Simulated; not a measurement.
# Au2SrSi2, r2SCAN: a self-consistent calculation at fixed positions

Program: an electronic-structure code (development build), plane waves with its own PAW datasets. The cell is a known structure type with other elements put in, at an estimated volume, with no exact symmetry. It was generated, and needn't be a real material.

## Input

Lengths are in Å, energies in eV and positions fractional. Keys for the starting density, mixing and convergence are left out.

```yaml
crystal:
  lattice:
    - [-0.01457834, 4.44706758, 0.01341517]
    - [4.42778528, -0.01457834, 0.025634]
    - [2.17686318, 2.20068054, -5.1265656]
  atoms:
    - { symbol: Au, position: [0.635894, 0.225193, 0.543603] }
    - { symbol: Au, position: [0.261849, 0.692923, 0.504055] }
    - { symbol: Sr, position: [0.965649, 0.995262, 0.967133] }
    - { symbol: Si, position: [0.338956, 0.32012, 0.281906] }
    - { symbol: Si, position: [0.57677, 0.641392, 0.761943] }
kpoints:
  mp_grid: { grid: [5, 5, 4], shift: [0.5, 0.5, 0.0] }
magnetization:
  spin_polarized: false
scf:
  occupations: { method: methfessel_paxton, width: 0.2773 }
  lower_state_search: "off"
hamiltonian:
  pseudopotentials: { kind: paw }
  xc: r2scan
basis:
  ecutwfc: 500
```

## Result

- Free energy: -31161.8261 eV per cell, -6232.3652 eV per atom (its zero depends on the PAW datasets)
- Energy extrapolated to zero smearing: -31161.8259 eV per cell
- Valence electrons: 56
- k-points at the start of the run: 51
- Spin: not polarised

Electrons near each atom are the smooth valence density's integral over a sphere (radii in Å: Au 1.40, Sr 1.40, Si 1.40). The spheres may overlap, only waves up to 11 Å⁻¹ are summed, and the values aren't ionic charges.

| Atom | Electrons |
|---|---|
| Au 1 | 18.19 |
| Au 2 | 18.14 |
| Sr 3 | 8.08 |
| Si 4 | 3.51 |
| Si 5 | 3.51 |

Long-wave Fourier components of the smooth valence density, as the integral over the cell of the density times exp(-iG·r), in electrons:

| h k l | d, Å | Re | Im |
|---|---|---|---|
| 0 0 1 | 5.146 | -24.4 | 6.28 |
| 1 0 0 | 4.091 | -7.35 | -2.97 |
| 0 1 0 | 4.084 | 1.28 | -0.82 |
| 1 0 1 | 4.073 | 10.8 | 3.56 |
| 0 1 1 | 4.050 | 9.20 | 2.20 |
| 1 -1 0 | 3.148 | -14.4 | -0.13 |
| 1 1 1 | 3.127 | -15.2 | -7.33 |
| 0 1 -1 | 2.727 | 4.79 | -0.59 |
| 1 0 -1 | 2.724 | 14.5 | 5.28 |
| 1 0 2 | 2.708 | 1.29 | 2.30 |
| 0 1 2 | 2.697 | -2.77 | 1.88 |
| 1 -1 1 | 2.690 | 22.8 | -0.17 |
| 1 1 0 | 2.687 | 20.4 | 11.9 |
| 1 -1 -1 | 2.681 | 20.9 | 3.60 |

This state isn't known to be the ground state.
